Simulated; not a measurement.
# B2Ir3Y, PBE with spin-orbit coupling: a self-consistent calculation at fixed positions

Program: an electronic-structure code (development build), plane waves with its own PAW datasets. The cell is a crystal's, with a point defect. It was generated, and needn't be a real material.

## Input

Lengths are in Å, energies in eV and positions fractional. Keys for the starting density, mixing and convergence are left out.

```yaml
crystal:
  lattice:
    - [2.673286, 4.423701, 0.038471]
    - [2.776515, -4.483367, -0.059991]
    - [0.032894, -0.032693, -3.123797]
  atoms:
    - { symbol: B, position: [0.336061, 0.675155, 0.984035] }
    - { symbol: Ir, position: [0.681358, 0.317273, 0.982512], spin: 1, spin_axis: [0.01053, -0.01046, -0.99989] }
    - { symbol: "Y", position: [0.039718, 0.025032, 0.035089] }
    - { symbol: B, position: [0.49162, 0.987714, 0.481331] }
    - { symbol: Ir, position: [0.016817, 0.531476, 0.501203], spin: 1, spin_axis: [0.01053, -0.01046, -0.99989] }
    - { symbol: Ir, position: [0.490058, 0.524454, 0.518577], spin: 1, spin_axis: [0.01053, -0.01046, -0.99989] }
kpoints:
  mp_grid: { grid: [4, 4, 6], shift: [0.5, 0.5, 0.0] }
magnetization:
  noncollinear: true
  spin_orbit: true
scf:
  occupations: { method: cold, width: 0.0637 }
hamiltonian:
  pseudopotentials: { kind: paw_fr }
  xc: pbe
basis:
  ecutwfc: 420
```

## Result

- Free energy: -40058.9245 eV per cell, -6676.4874 eV per atom (its zero depends on the PAW datasets)
- Energy extrapolated to zero smearing: -40058.9245 eV per cell
- Valence electrons: 68
- k-points at the start of the run: 96
- Spin: spinor wavefunctions, with every site's spin moment under 0.01 μB

Electrons near each atom are the smooth valence density's integral over a sphere (radii in Å: B 1.15, Ir 1.40, Y 1.40). The spheres may overlap, only waves up to 11 Å⁻¹ are summed, and the values aren't ionic charges.

| Atom | Electrons |
|---|---|
| B 1 | 3.36 |
| Ir 2 | 17.31 |
| Y 3 | 9.10 |
| B 4 | 2.81 |
| Ir 5 | 17.13 |
| Ir 6 | 16.89 |

Long-wave Fourier components of the smooth valence density, as its integral over the cell times exp(-iG·r), in electrons:

| h k l | d, Å | Re | Im |
|---|---|---|---|
| 0 1 0 | 4.694 | -23.2 | -6.72 |
| 1 0 0 | 4.602 | -1.40 | 6.00 |
| 1 -1 0 | 4.452 | -4.56 | -7.18 |
| 0 0 1 | 3.123 | -4.85 | 1.18 |
| 1 1 0 | 2.724 | 13.6 | -0.05 |
| 1 -2 0 | 2.631 | 12.8 | -2.81 |
| 0 1 1 | 2.629 | 16.6 | -13.2 |
| 1 0 1 | 2.585 | 0.10 | 4.97 |
| 1 0 -1 | 2.583 | 1.96 | 9.31 |
| 1 -1 -1 | 2.583 | -0.93 | -6.25 |
| 2 -1 0 | 2.582 | -2.45 | -6.07 |
| 0 1 -1 | 2.573 | 15.3 | -7.82 |
| 1 -1 1 | 2.531 | -0.34 | -7.27 |
| 0 2 0 | 2.347 | 12.7 | -1.31 |

This state isn't known to be the ground state.
